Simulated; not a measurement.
# Ir2ClB2Ce, PBE: a self-consistent calculation at fixed positions

Program: an electronic-structure code (development build), plane waves with its own PAW datasets. The cell is a known structure type with other elements put in, then strained and with its atoms displaced. It was generated, and needn't be a real material.

## Input

Lengths are in Å, energies in eV and positions fractional. Keys for the starting density, mixing and convergence are left out.

```yaml
crystal:
  lattice:
    - [0.039601, 4.193715, -0.02962]
    - [4.274419, 0.039601, -0.057713]
    - [2.234657, 2.15651, -5.792374]
  atoms:
    - { symbol: Ir, position: [0.752198, 0.260567, 0.481493] }
    - { symbol: Ir, position: [0.236969, 0.739701, 0.510995] }
    - { symbol: Cl, position: [0.018229, 0.003853, 0.993135] }
    - { symbol: B, position: [0.161162, 0.156165, 0.689136] }
    - { symbol: B, position: [0.874058, 0.858191, 0.274801] }
    - { symbol: Ce, position: [0.505327, 0.49054, 0.021079] }
kpoints:
  mp_grid: { grid: [5, 5, 3], shift: [0.5, 0.5, 0.0] }
magnetization:
  spin_polarized: false
scf:
  occupations: { method: fermi_dirac }
  lower_state_search: "off"
hamiltonian:
  pseudopotentials: { kind: paw }
  xc: pbe
basis:
  ecutwfc: 420
```

## Result

- Free energy: -31835.7799 eV per cell, -5305.9633 eV per atom (its zero depends on the PAW datasets)
- Energy extrapolated to zero smearing: -31835.6411 eV per cell
- Valence electrons: 59
- k-points at the start of the run: 38
- Spin: not polarised

Electrons near each atom are the smooth valence density's integral over a sphere (radii in Å: Ir 1.40, Cl 1.28, B 1.15, Ce 1.40). The spheres may overlap, only waves up to 11 Å⁻¹ are summed, and the values aren't ionic charges.

| Atom | Electrons |
|---|---|
| Ir 1 | 15.73 |
| Ir 2 | 15.73 |
| Cl 3 | 6.89 |
| B 4 | 2.96 |
| B 5 | 3.16 |
| Ce 6 | 9.27 |

Long-wave Fourier components of the smooth valence density, as its integral over the cell times exp(-iG·r), in electrons:

| h k l | d, Å | Re | Im |
|---|---|---|---|
| 0 0 1 | 5.747 | -15.9 | -1.78 |
| 0 1 1 | 4.040 | -0.52 | 0.71 |
| 0 1 0 | 3.970 | -1.56 | -0.59 |
| 1 0 1 | 3.956 | 1.31 | 0.84 |
| 1 0 0 | 3.922 | 1.38 | -0.49 |
| 1 1 1 | 3.021 | -9.26 | -2.10 |
| 1 -1 0 | 2.965 | -9.23 | -1.60 |
| 0 1 2 | 2.891 | -0.94 | 0.75 |
| 0 0 2 | 2.873 | 23.5 | -0.47 |
| 1 0 2 | 2.848 | -5.65 | 0.63 |
| 0 1 -1 | 2.815 | -0.13 | -0.69 |
| 1 0 -1 | 2.809 | -5.69 | -0.42 |
| 1 1 2 | 2.706 | 23.6 | 0.32 |
| 1 -1 -1 | 2.645 | 23.1 | 0.07 |

This state isn't known to be the ground state.
